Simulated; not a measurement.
# VPbO3, a composed functional: a self-consistent calculation at fixed positions

Program: an electronic-structure code (development build), plane waves with its own PAW datasets. The cell matches entry 4000425 of the Crystallography Open Database, at 1.043 times its volume per atom.

## Input

Lengths are in Å, energies in eV and positions fractional. Keys for the starting density, mixing and convergence are left out.

```yaml
crystal:
  lattice:
    - [3.85428679, 0.0, 0.0]
    - [0.0, 3.85428679, 0.0]
    - [0.0, 0.0, 4.73695757]
  atoms:
    - { symbol: V, position: [0.0, 0.0, 0.0], spin: 2.0 }
    - { symbol: Pb, position: [0.5, 0.5, 0.5708] }
    - { symbol: O, position: [0.5, 0.0, 0.8806] }
    - { symbol: O, position: [0.0, 0.5, 0.8806] }
    - { symbol: O, position: [0.0, 0.0, 0.358] }
kpoints:
  mp_grid: { grid: [5, 5, 4], shift: [0, 0, 0] }
magnetization:
  spin_polarized: true
scf:
  occupations: { method: fermi_dirac }
hamiltonian:
  pseudopotentials: { kind: paw }
  xc:
    exchange: pbe
    correlation: pbe
    exx: { coeff: 0.194, omega: 0.107 }
basis:
  ecutwfc: 420
```

## Result

- Free energy: -16524.5526 eV per cell, -3304.9105 eV per atom (its zero depends on the PAW datasets)
- Energy extrapolated to zero smearing: -16524.5526 eV per cell
- Valence electrons: 45
- k-points at the start of the run: 18
- Spin: collinear
- Total spin moment of the cell: about 1.0 μB

Electrons near each atom are the smooth valence density's integral over a sphere (radii in Å: V 1.40, Pb 1.40, O 0.95). The spheres may overlap, only waves up to 11 Å⁻¹ are summed, and the values aren't ionic charges. The spin moments are the program's own, from other spheres that don't overlap.

| Atom | Electrons | Spin moment, μB |
|---|---|---|
| V 1 | 13.13 | 0.74 |
| Pb 2 | 11.86 | 0.00 |
| O 3 | 5.71 | 0.01 |
| O 4 | 5.71 | 0.01 |
| O 5 | 5.68 | -0.09 |

Long-wave Fourier components of the smooth valence density, as its integral over the cell times exp(-iG·r), in electrons:

| h k l | d, Å | Re | Im |
|---|---|---|---|
| 0 0 1 | 4.737 | 5.55 | 7.60 |
| 0 1 0 | 3.854 | 5.25 | 0.00 |
| 1 0 0 | 3.854 | 5.25 | 0.00 |
| 0 1 1 | 2.990 | 12.1 | -6.70 |
| 0 1 -1 | 2.990 | 12.1 | 6.70 |
| 1 0 1 | 2.990 | 12.1 | -6.70 |
| 1 0 -1 | 2.990 | 12.1 | 6.70 |
| 1 1 0 | 2.725 | 10.0 | 0.00 |
| 1 -1 0 | 2.725 | 10.0 | 0.00 |
| 0 0 2 | 2.369 | 10.1 | 6.74 |
| 1 1 1 | 2.362 | -6.11 | -5.63 |
| 1 1 -1 | 2.362 | -6.11 | 5.63 |
| 1 -1 1 | 2.362 | -6.11 | -5.63 |
| 1 -1 -1 | 2.362 | -6.11 | 5.63 |

This state isn't known to be the ground state.
